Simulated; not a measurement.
# Sm2Sb5, a composed functional: a self-consistent calculation at fixed positions

Program: an electronic-structure code (development build), plane waves with its own PAW datasets. The cell is a crystal's, with a point defect. It was generated, and needn't be a real material.

## Input

Lengths are in Å, energies in eV and positions fractional. Keys for the starting density, mixing and convergence are left out.

```yaml
crystal:
  lattice:
    - [4.774923, -0.159783, -4.854649]
    - [-0.106955, 4.77752, 0.052828]
    - [4.634459, -0.054128, 4.714185]
  atoms:
    - { symbol: Sm, position: [0.98227, 0.057845, 0.041845] }
    - { symbol: Sm, position: [0.488895, 0.012187, 0.437882] }
    - { symbol: Sb, position: [0.741186, 0.549576, 0.230179] }
    - { symbol: Sb, position: [0.024645, 0.00207, 0.555156] }
    - { symbol: Sb, position: [0.506346, 0.02296, 0.986321] }
    - { symbol: Sb, position: [0.252033, 0.455678, 0.267952] }
    - { symbol: Sb, position: [0.734816, 0.534853, 0.735985] }
kpoints:
  mp_grid: { grid: [3, 4, 3], shift: [0.0, 0.5, 0.0] }
magnetization:
  spin_polarized: false
scf:
  occupations: { method: methfessel_paxton, width: 0.038 }
  lower_state_search: "off"
hamiltonian:
  pseudopotentials: { kind: paw }
  xc:
    exchange: { pbe: { weight: 1.0, kappa: 0.883, mu: 0.1925 } }
    correlation: { pbe: { weight: 1.0, beta: 0.0474 } }
basis:
  ecutwfc: 420
```

## Result

- Free energy: -48801.6137 eV per cell, -6971.6591 eV per atom (its zero depends on the PAW datasets)
- Energy extrapolated to zero smearing: -48801.6148 eV per cell
- Valence electrons: 107
- k-points at the start of the run: 18
- Spin: not polarised

Electrons near each atom are the smooth valence density's integral over a sphere (radii in Å: Sm 1.40, Sb 1.40). The spheres may overlap, only waves up to 11 Å⁻¹ are summed, and the values aren't ionic charges.

| Atom | Electrons |
|---|---|
| Sm 1 | 13.73 |
| Sm 2 | 13.76 |
| Sb 3 | 13.08 |
| Sb 4 | 13.03 |
| Sb 5 | 13.06 |
| Sb 6 | 13.15 |
| Sb 7 | 13.01 |

Long-wave Fourier components of the smooth valence density, as its integral over the cell times exp(-iG·r), in electrons:

| h k l | d, Å | Re | Im |
|---|---|---|---|
| 1 0 0 | 6.803 | -2.36 | 12.2 |
| 0 0 1 | 6.609 | 0.26 | -16.3 |
| 1 0 -1 | 4.782 | 11.1 | 1.94 |
| 0 1 0 | 4.773 | 12.7 | -4.16 |
| 1 0 1 | 4.700 | -11.1 | 10.1 |
| 1 -1 0 | 3.997 | 9.19 | -9.17 |
| 0 1 -1 | 3.901 | 4.25 | -11.5 |
| 0 1 1 | 3.839 | -2.02 | 3.86 |
| 1 1 0 | 3.823 | -7.06 | -12.8 |
| 1 -1 1 | 3.426 | 8.91 | 5.19 |
| 1 -1 -1 | 3.414 | -12.6 | 3.92 |
| 2 0 0 | 3.401 | 8.91 | -2.85 |
| 1 1 -1 | 3.343 | -10.0 | -7.92 |
| 0 0 2 | 3.305 | 3.33 | -4.43 |

This state isn't known to be the ground state.
